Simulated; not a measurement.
# HfGaNi2, PBEsol: a self-consistent calculation at fixed positions

Program: an electronic-structure code (development build), plane waves with its own PAW datasets. The cell is a known structure type with other elements put in, then strained and with its atoms displaced. It was generated, and needn't be a real material.

## Input

Lengths are in Å, energies in eV and positions fractional. Keys for the starting density, mixing and convergence are left out.

```yaml
crystal:
  lattice:
    - [-0.083557, 3.054777, 3.115643]
    - [3.103336, -0.05576, 3.087846]
    - [3.063614, 2.987257, -0.016038]
  atoms:
    - { symbol: Hf, position: [0.433746, 0.540274, 0.523063] }
    - { symbol: Ga, position: [0.02934, 0.976639, 0.981895] }
    - { symbol: Ni, position: [0.299236, 0.247775, 0.249367] }
    - { symbol: Ni, position: [0.716832, 0.762007, 0.770866] }
kpoints:
  mp_grid: { grid: [5, 5, 5], shift: [0.0, 0.0, 0.5] }
magnetization:
  spin_polarized: false
scf:
  occupations: { method: fermi_dirac }
  lower_state_search: "off"
hamiltonian:
  pseudopotentials: { kind: paw }
  xc: pbesol
basis:
  ecutwfc: 420
```

## Result

- Free energy: -30952.8692 eV per cell, -7738.2173 eV per atom (its zero depends on the PAW datasets)
- Energy extrapolated to zero smearing: -30952.8286 eV per cell
- Valence electrons: 75
- k-points at the start of the run: 63
- Spin: not polarised

Electrons near each atom are the smooth valence density's integral over a sphere (radii in Å: Hf 1.40, Ga 1.40, Ni 1.38). The spheres may overlap, only waves up to 11 Å⁻¹ are summed, and the values aren't ionic charges.

| Atom | Electrons |
|---|---|
| Hf 1 | 24.16 |
| Ga 2 | 12.22 |
| Ni 3 | 17.80 |
| Ni 4 | 17.75 |

Long-wave Fourier components of the smooth valence density, as the integral over the cell of the density times exp(-iG·r), in electrons:

| h k l | d, Å | Re | Im |
|---|---|---|---|
| 1 0 0 | 3.641 | -15.5 | -9.34 |
| 0 1 0 | 3.599 | -7.54 | 6.28 |
| 0 0 1 | 3.536 | -7.16 | 3.77 |
| 1 1 1 | 3.513 | -5.02 | -0.23 |
| 0 1 1 | 3.123 | -2.11 | -1.93 |
| 1 1 0 | 3.110 | -0.20 | 4.77 |
| 1 0 1 | 3.047 | -0.75 | 7.17 |
| 1 -1 0 | 2.226 | 39.4 | 5.58 |
| 1 0 -1 | 2.219 | 40.1 | 5.30 |
| 1 2 1 | 2.188 | 42.1 | -5.36 |
| 2 1 1 | 2.180 | 39.5 | 0.81 |
| 0 1 -1 | 2.173 | 42.8 | -0.45 |
| 1 1 2 | 2.139 | 41.5 | -4.82 |
| 1 -1 -1 | 1.907 | 5.35 | -10.9 |

This state isn't known to be the ground state. Spin polarisation was switched off, and a magnetic state may lie much lower.
